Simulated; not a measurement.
# Ca2Bi3PrH8Na2Ru2, PBE: a self-consistent calculation at fixed positions

Program: an electronic-structure code (development build), plane waves with its own PAW datasets. The cell is a stack of two films. It was generated, and needn't be a real material.

## Input

Lengths are in Å, energies in eV and positions fractional. Keys for the starting density, mixing and convergence are left out.

```yaml
crystal:
  lattice:
    - [4.61629, 0.009329, -0.030118]
    - [-0.013935, -6.868036, 0.010784]
    - [-0.067495, -0.016179, 10.356662]
  atoms:
    - { symbol: Ca, position: [0.100779, 0.537091, 0.476086] }
    - { symbol: Ca, position: [0.131119, 0.650316, 0.122196] }
    - { symbol: Bi, position: [0.617154, 0.914794, 0.049593] }
    - { symbol: Bi, position: [0.096388, 0.853069, 0.367964] }
    - { symbol: Bi, position: [0.104464, 0.330815, 0.222694] }
    - { symbol: Pr, position: [0.602044, 0.087467, 0.295991] }
    - { symbol: H, position: [0.236994, 0.82879, 0.619459] }
    - { symbol: H, position: [0.955863, 0.328304, 0.883751] }
    - { symbol: H, position: [0.271122, 0.340299, 0.602557] }
    - { symbol: H, position: [0.916431, 0.826059, 0.890194] }
    - { symbol: H, position: [0.771307, 0.667093, 0.666708] }
    - { symbol: H, position: [0.419812, 0.144014, 0.840612] }
    - { symbol: H, position: [0.419192, 0.507676, 0.834066] }
    - { symbol: H, position: [0.760124, 0.019488, 0.661153] }
    - { symbol: Na, position: [0.437644, 0.819943, 0.817407] }
    - { symbol: Na, position: [0.727573, 0.335062, 0.685296] }
    - { symbol: Ru, position: [0.931807, 0.830822, 0.594178] }
    - { symbol: Ru, position: [0.272673, 0.328947, 0.911164] }
kpoints:
  mp_grid: { grid: [4, 3, 2], shift: [0.0, 0.5, 0.5] }
magnetization:
  spin_polarized: false
scf:
  occupations: { method: fermi_dirac }
  lower_state_search: "off"
hamiltonian:
  pseudopotentials: { kind: paw }
  xc: pbe
basis:
  ecutwfc: 420
```

## Result

- Free energy: -62605.0899 eV per cell, -3478.0605 eV per atom (its zero depends on the PAW datasets)
- Energy extrapolated to zero smearing: -62604.8189 eV per cell
- Valence electrons: 136
- k-points at the start of the run: 12
- Spin: not polarised

Electrons near each atom are the smooth valence density's integral over a sphere (radii in Å: Ca 1.40, Bi 1.40, Pr 1.40, H 0.66, Na 1.40, Ru 1.40). The spheres may overlap, only waves up to 11 Å⁻¹ are summed, and the values aren't ionic charges.

| Atom | Electrons |
|---|---|
| Ca 1 | 8.91 |
| Ca 2 | 8.80 |
| Bi 3 | 13.02 |
| Bi 4 | 13.36 |
| Bi 5 | 13.21 |
| Pr 6 | 10.66 |
| H 7 | 0.84 |
| H 8 | 0.78 |
| H 9 | 0.62 |
| H 10 | 0.53 |
| H 11 | 0.75 |
| H 12 | 0.69 |
| H 13 | 0.71 |
| H 14 | 0.66 |
| Na 15 | 8.42 |
| Na 16 | 8.27 |
| Ru 17 | 15.76 |
| Ru 18 | 15.32 |

Long-wave Fourier components of the smooth valence density, as its integral over the cell times exp(-iG·r), in electrons:

| h k l | d, Å | Re | Im |
|---|---|---|---|
| 0 0 1 | 10.356 | 0.83 | -9.59 |
| 0 1 0 | 6.868 | 7.98 | 9.36 |
| 0 1 1 | 5.732 | -4.59 | -20.2 |
| 0 1 -1 | 5.715 | -0.27 | -6.52 |
| 0 0 2 | 5.178 | -3.87 | 0.23 |
| 1 0 0 | 4.616 | 15.9 | -13.5 |
| 1 0 -1 | 4.237 | -16.4 | 3.25 |
| 1 0 1 | 4.196 | -33.9 | -21.4 |
| 0 1 2 | 4.141 | 9.28 | 19.1 |
| 0 1 -2 | 4.128 | -10.5 | 14.2 |
| 1 -1 0 | 3.838 | -10.6 | 9.52 |
| 1 1 0 | 3.824 | -18.1 | 29.8 |
| 1 -1 -1 | 3.614 | -5.09 | 12.7 |
| 1 1 -1 | 3.598 | -29.9 | -16.6 |

This state isn't known to be the ground state.
